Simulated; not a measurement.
# Ca2Al2O8, r2SCAN: a self-consistent calculation at fixed positions

Program: an electronic-structure code (development build), plane waves with its own PAW datasets. The cell is a known structure type with other elements put in, then strained and with its atoms displaced. It was generated, and needn't be a real material.

## Input

Lengths are in Å, energies in eV and positions fractional. Keys for the starting density, mixing and convergence are left out.

```yaml
crystal:
  lattice:
    - [-3.706094, 3.650329, 3.149767]
    - [3.756148, -3.628264, 3.181774]
    - [3.629663, 3.551833, -3.124535]
  atoms:
    - { symbol: Ca, position: [0.980394, 0.983703, 0.973964] }
    - { symbol: Ca, position: [0.759476, 0.25962, 0.517342] }
    - { symbol: Al, position: [0.497201, 0.495758, 0.001823] }
    - { symbol: Al, position: [0.242502, 0.754915, 0.49694] }
    - { symbol: O, position: [0.50898, 0.352978, 0.176546] }
    - { symbol: O, position: [0.082066, 0.407571, 0.332723] }
    - { symbol: O, position: [0.157443, 0.35342, 0.842978] }
    - { symbol: O, position: [0.085244, 0.763216, 0.696068] }
    - { symbol: O, position: [0.241282, 0.93333, 0.319702] }
    - { symbol: O, position: [0.658766, 0.49899, 0.840864] }
    - { symbol: O, position: [0.563068, 0.896753, 0.666908] }
    - { symbol: O, position: [0.622593, 0.799992, 0.138578] }
kpoints:
  mp_grid: { grid: [4, 4, 4], shift: [0.5, 0.5, 0.5] }
magnetization:
  spin_polarized: false
scf:
  occupations: { method: fermi_dirac }
  lower_state_search: "off"
hamiltonian:
  pseudopotentials: { kind: paw }
  xc: r2scan
basis:
  ecutwfc: 500
```

## Result

- Free energy: -9268.0304 eV per cell, -772.3359 eV per atom (its zero depends on the PAW datasets)
- Energy extrapolated to zero smearing: -9267.7515 eV per cell
- Valence electrons: 74
- k-points at the start of the run: 32
- Spin: not polarised

Electrons near each atom are the smooth valence density's integral over a sphere (radii in Å: Ca 1.40, Al 1.40, O 0.95). The spheres may overlap, only waves up to 11 Å⁻¹ are summed, and the values aren't ionic charges.

| Atom | Electrons |
|---|---|
| Ca 1 | 8.49 |
| Ca 2 | 8.43 |
| Al 3 | 7.88 |
| Al 4 | 5.77 |
| O 5 | 5.66 |
| O 6 | 5.56 |
| O 7 | 5.60 |
| O 8 | 5.59 |
| O 9 | 5.59 |
| O 10 | 5.66 |
| O 11 | 5.67 |
| O 12 | 5.64 |

Long-wave Fourier components of the smooth valence density, as its integral over the cell times exp(-iG·r), in electrons:

| h k l | d, Å | Re | Im |
|---|---|---|---|
| 1 -1 0 | 5.210 | 0.66 | 0.48 |
| 0 0 1 | 5.102 | 2.36 | 2.35 |
| 0 1 0 | 4.844 | 0.50 | -0.93 |
| 1 0 0 | 4.772 | 1.87 | 2.29 |
| 1 0 -1 | 4.769 | 3.37 | -3.91 |
| 0 1 -1 | 4.738 | 3.22 | 3.71 |
| 1 -1 -1 | 3.692 | 24.2 | 1.50 |
| 1 -1 1 | 3.600 | 22.6 | -0.21 |
| 1 1 -1 | 3.165 | 2.35 | 0.53 |
| 1 -2 0 | 2.949 | -2.66 | -1.02 |
| 2 -1 -1 | 2.923 | -2.08 | -2.32 |
| 0 1 1 | 2.917 | -4.16 | 1.58 |
| 1 -2 1 | 2.901 | -2.90 | -1.27 |
| 2 -1 0 | 2.900 | -2.83 | 2.04 |

This state isn't known to be the ground state.
